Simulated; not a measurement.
# Mg6Ce2, a composed functional: a self-consistent calculation at fixed positions

Program: an electronic-structure code (development build), plane waves with its own PAW datasets. The cell is strained, with displaced atoms. It was generated, and needn't be a real material.

## Input

Lengths are in Å, energies in eV and positions fractional. Keys for the starting density, mixing and convergence are left out.

```yaml
crystal:
  lattice:
    - [-3.740571, 7.541999, 3.741534]
    - [3.739718, -0.0027, 3.746082]
    - [3.725793, 3.757998, 0.011225]
  atoms:
    - { symbol: Mg, position: [0.126102, 0.373217, 0.243899] }
    - { symbol: Mg, position: [0.620409, 0.865196, 0.257198] }
    - { symbol: Mg, position: [0.369095, 0.129212, 0.744546] }
    - { symbol: Mg, position: [0.88947, 0.615747, 0.758056] }
    - { symbol: Mg, position: [0.248625, 0.765831, 0.482066] }
    - { symbol: Mg, position: [0.742999, 0.268544, 0.506307] }
    - { symbol: Ce, position: [0.994198, 0.018833, 0.973211] }
    - { symbol: Ce, position: [0.502458, 0.510869, 0.002917] }
kpoints:
  mp_grid: { grid: [2, 4, 4], shift: [0.0, 0.5, 0.5] }
magnetization:
  spin_polarized: false
scf:
  occupations: { method: fermi_dirac }
  lower_state_search: standard
hamiltonian:
  pseudopotentials: { kind: paw }
  xc: { exchange: r2scan, correlation: pbe }
basis:
  ecutwfc: 500
```

## Result

- Free energy: -24736.4849 eV per cell, -3092.0606 eV per atom (its zero depends on the PAW datasets)
- Energy extrapolated to zero smearing: -24736.2772 eV per cell
- Valence electrons: 84
- k-points at the start of the run: 16
- Spin: not polarised

Electrons near each atom are the smooth valence density's integral over a sphere (radii in Å: Mg 1.40, Ce 1.40). The spheres may overlap, only waves up to 11 Å⁻¹ are summed, and the values aren't ionic charges.

| Atom | Electrons |
|---|---|
| Mg 1 | 8.89 |
| Mg 2 | 8.91 |
| Mg 3 | 8.89 |
| Mg 4 | 8.91 |
| Mg 5 | 8.81 |
| Mg 6 | 8.79 |
| Ce 7 | 9.32 |
| Ce 8 | 9.30 |

Long-wave Fourier components of the smooth valence density, as its integral over the cell times exp(-iG·r), in electrons:

| h k l | d, Å | Re | Im |
|---|---|---|---|
| 1 0 0 | 8.658 | 0.26 | -0.57 |
| 1 0 1 | 4.525 | 0.45 | 2.69 |
| 0 1 0 | 4.515 | -0.97 | -0.59 |
| 0 1 1 | 4.507 | 1.24 | 0.74 |
| 1 -1 0 | 4.332 | -2.24 | -0.59 |
| 2 0 0 | 4.329 | -0.78 | -0.70 |
| 1 1 1 | 4.328 | -3.08 | 0.65 |
| 0 0 1 | 4.311 | -2.03 | 0.48 |
| 2 0 1 | 3.765 | -3.22 | 3.23 |
| 1 1 0 | 3.739 | -3.34 | -2.86 |
| 1 -1 -1 | 3.733 | -3.41 | 2.74 |
| 2 -1 0 | 3.447 | -1.27 | -0.82 |
| 2 1 1 | 3.446 | -1.96 | -0.14 |
| 1 0 -1 | 3.421 | 1.78 | -1.59 |

This state isn't known to be the ground state.
